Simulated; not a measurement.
# O8Mg2Ga2, r2SCAN with spin-orbit coupling: a self-consistent calculation at fixed positions

Program: an electronic-structure code (development build), plane waves with its own PAW datasets. The cell is a known structure type with other elements put in, then strained and with its atoms displaced. It was generated, and needn't be a real material.

## Input

Lengths are in Å, energies in eV and positions fractional. Keys for the starting density, mixing and convergence are left out.

```yaml
crystal:
  lattice:
    - [-0.001815, 3.931013, -0.071248]
    - [6.203981, -1.968535, 0.070954]
    - [1.957172, 0.117292, -6.470141]
  atoms:
    - { symbol: O, position: [0.117197, 0.237695, 0.474426] }
    - { symbol: O, position: [0.846544, 0.720362, 0.514043] }
    - { symbol: O, position: [0.246149, 0.514174, 0.874977] }
    - { symbol: O, position: [0.75958, 0.513066, 0.111283] }
    - { symbol: Mg, position: [0.115301, 0.229572, 0.792592] }
    - { symbol: Mg, position: [0.87799, 0.787763, 0.249191] }
    - { symbol: O, position: [0.316389, 0.708774, 0.193684] }
    - { symbol: O, position: [0.657924, 0.274864, 0.756358] }
    - { symbol: O, position: [0.137523, 0.135555, 0.156855] }
    - { symbol: O, position: [0.98515, 0.940772, 0.836209] }
    - { symbol: Ga, position: [0.278577, 0.39978, 0.182204] }
    - { symbol: Ga, position: [0.838016, 0.59986, 0.816981] }
kpoints:
  mp_grid: { grid: [5, 3, 3], shift: [0.5, 0.5, 0.0] }
magnetization:
  noncollinear: true
  spin_orbit: true
scf:
  occupations: { method: fermi_dirac }
hamiltonian:
  pseudopotentials: { kind: paw_fr }
  xc: r2scan
basis:
  ecutwfc: 500
```

## Result

- Free energy: -15965.0525 eV per cell, -1330.4210 eV per atom (its zero depends on the PAW datasets)
- Energy extrapolated to zero smearing: -15964.7568 eV per cell
- Valence electrons: 94
- k-points at the start of the run: 23
- Spin: spinor wavefunctions, with every site's spin moment under 0.01 μB

Electrons near each atom are the smooth valence density's integral over a sphere (radii in Å: O 0.95, Mg 1.40, Ga 1.40). The spheres may overlap, only waves up to 11 Å⁻¹ are summed, and the values aren't ionic charges.

| Atom | Electrons |
|---|---|
| O 1 | 5.36 |
| O 2 | 5.54 |
| O 3 | 5.72 |
| O 4 | 5.73 |
| Mg 5 | 10.42 |
| Mg 6 | 10.05 |
| O 7 | 5.51 |
| O 8 | 5.48 |
| O 9 | 5.63 |
| O 10 | 5.48 |
| Ga 11 | 13.55 |
| Ga 12 | 12.58 |

Long-wave Fourier components of the smooth valence density, as its integral over the cell times exp(-iG·r), in electrons:

| h k l | d, Å | Re | Im |
|---|---|---|---|
| 0 0 1 | 6.478 | 17.3 | 0.17 |
| 0 1 0 | 5.947 | -20.4 | -1.60 |
| 0 1 1 | 5.175 | -1.98 | -0.83 |
| 0 1 -1 | 3.868 | -17.4 | -1.49 |
| 1 -1 0 | 3.744 | 28.9 | -3.95 |
| 1 0 0 | 3.718 | 25.0 | -4.03 |
| 1 0 1 | 3.411 | -11.4 | 0.84 |
| 1 -1 -1 | 3.321 | -5.91 | 7.46 |
| 0 1 2 | 3.260 | 0.81 | 3.53 |
| 0 0 2 | 3.239 | -28.3 | 1.46 |
| 1 -1 1 | 3.167 | 8.11 | -6.80 |
| 1 0 -1 | 3.066 | 11.5 | -11.3 |
| 0 2 1 | 3.051 | 26.3 | 2.24 |
| 0 2 0 | 2.974 | -12.6 | -4.66 |

A later search on this cell and these settings reached a state 198 meV per atom lower, so the state above isn't the ground state.
